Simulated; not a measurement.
# Sn2Al2B2Ba2Zn2P2F2, PBE: a self-consistent calculation at fixed positions

Program: an electronic-structure code (development build), plane waves with its own PAW datasets. The cell is a stack of two films. It was generated, and needn't be a real material.

## Input

Lengths are in Å, energies in eV and positions fractional. Keys for the starting density, mixing and convergence are left out.

```yaml
crystal:
  lattice:
    - [8.657835, -0.012876, 0.067622]
    - [-0.386282, -3.798121, 0.027947]
    - [0.066582, -0.069628, 8.341269]
  atoms:
    - { symbol: Sn, position: [0.543423, 0.500201, 0.231321] }
    - { symbol: Sn, position: [0.187204, 0.351708, 0.11028] }
    - { symbol: Al, position: [0.760854, 0.120535, 0.087781] }
    - { symbol: Al, position: [0.968514, 0.689966, 0.241361] }
    - { symbol: B, position: [0.460203, 0.936526, 0.080742] }
    - { symbol: B, position: [0.277644, 0.893035, 0.253188] }
    - { symbol: Ba, position: [0.620669, 0.801516, 0.804899] }
    - { symbol: Ba, position: [0.938694, 0.344347, 0.505394] }
    - { symbol: Zn, position: [0.266065, 0.385493, 0.792208] }
    - { symbol: Zn, position: [0.286481, 0.842817, 0.503005] }
    - { symbol: P, position: [0.428447, 0.345378, 0.499278] }
    - { symbol: P, position: [0.109771, 0.80672, 0.773575] }
    - { symbol: F, position: [0.777522, 0.334525, 0.80329] }
    - { symbol: F, position: [0.776597, 0.875188, 0.479488] }
kpoints:
  mp_grid: { grid: [2, 5, 2], shift: [0.0, 0.0, 0.0] }
magnetization:
  spin_polarized: false
scf:
  occupations: { method: fermi_dirac }
  lower_state_search: "off"
hamiltonian:
  pseudopotentials: { kind: paw }
  xc: pbe
basis:
  ecutwfc: 420
```

## Result

- Free energy: -35097.0227 eV per cell, -2506.9302 eV per atom (its zero depends on the PAW datasets)
- Energy extrapolated to zero smearing: -35096.9411 eV per cell
- Valence electrons: 108
- k-points at the start of the run: 12
- Spin: not polarised

Electrons near each atom are the smooth valence density's integral over a sphere (radii in Å: Sn 1.40, Al 1.40, B 1.15, Ba 1.40, Zn 1.40, P 1.39, F 0.96). The spheres may overlap, only waves up to 11 Å⁻¹ are summed, and the values aren't ionic charges.

| Atom | Electrons |
|---|---|
| Sn 1 | 12.37 |
| Sn 2 | 12.33 |
| Al 3 | 1.91 |
| Al 4 | 2.12 |
| B 5 | 2.54 |
| B 6 | 2.58 |
| Ba 7 | 7.52 |
| Ba 8 | 7.60 |
| Zn 9 | 11.38 |
| Zn 10 | 11.68 |
| P 11 | 4.66 |
| P 12 | 4.45 |
| F 13 | 6.74 |
| F 14 | 6.73 |

Long-wave Fourier components of the smooth valence density, as its integral over the cell times exp(-iG·r), in electrons:

| h k l | d, Å | Re | Im |
|---|---|---|---|
| 1 0 0 | 8.614 | -8.26 | -13.6 |
| 0 0 1 | 8.340 | -6.33 | 0.64 |
| 1 0 1 | 6.044 | -5.09 | 2.91 |
| 1 0 -1 | 5.940 | -0.62 | -9.34 |
| 2 0 0 | 4.307 | -22.0 | -2.32 |
| 0 0 2 | 4.170 | -5.77 | -1.30 |
| 2 0 1 | 3.854 | -3.12 | -33.9 |
| 2 0 -1 | 3.800 | 5.47 | -1.43 |
| 0 1 0 | 3.798 | -14.3 | -3.86 |
| 1 0 2 | 3.779 | -0.16 | -4.32 |
| 1 0 -2 | 3.728 | 19.2 | -1.10 |
| 1 -1 0 | 3.611 | 6.79 | 12.1 |
| 0 1 1 | 3.478 | -8.82 | -10.3 |
| 0 1 -1 | 3.435 | -13.0 | -15.7 |

This state isn't known to be the ground state.
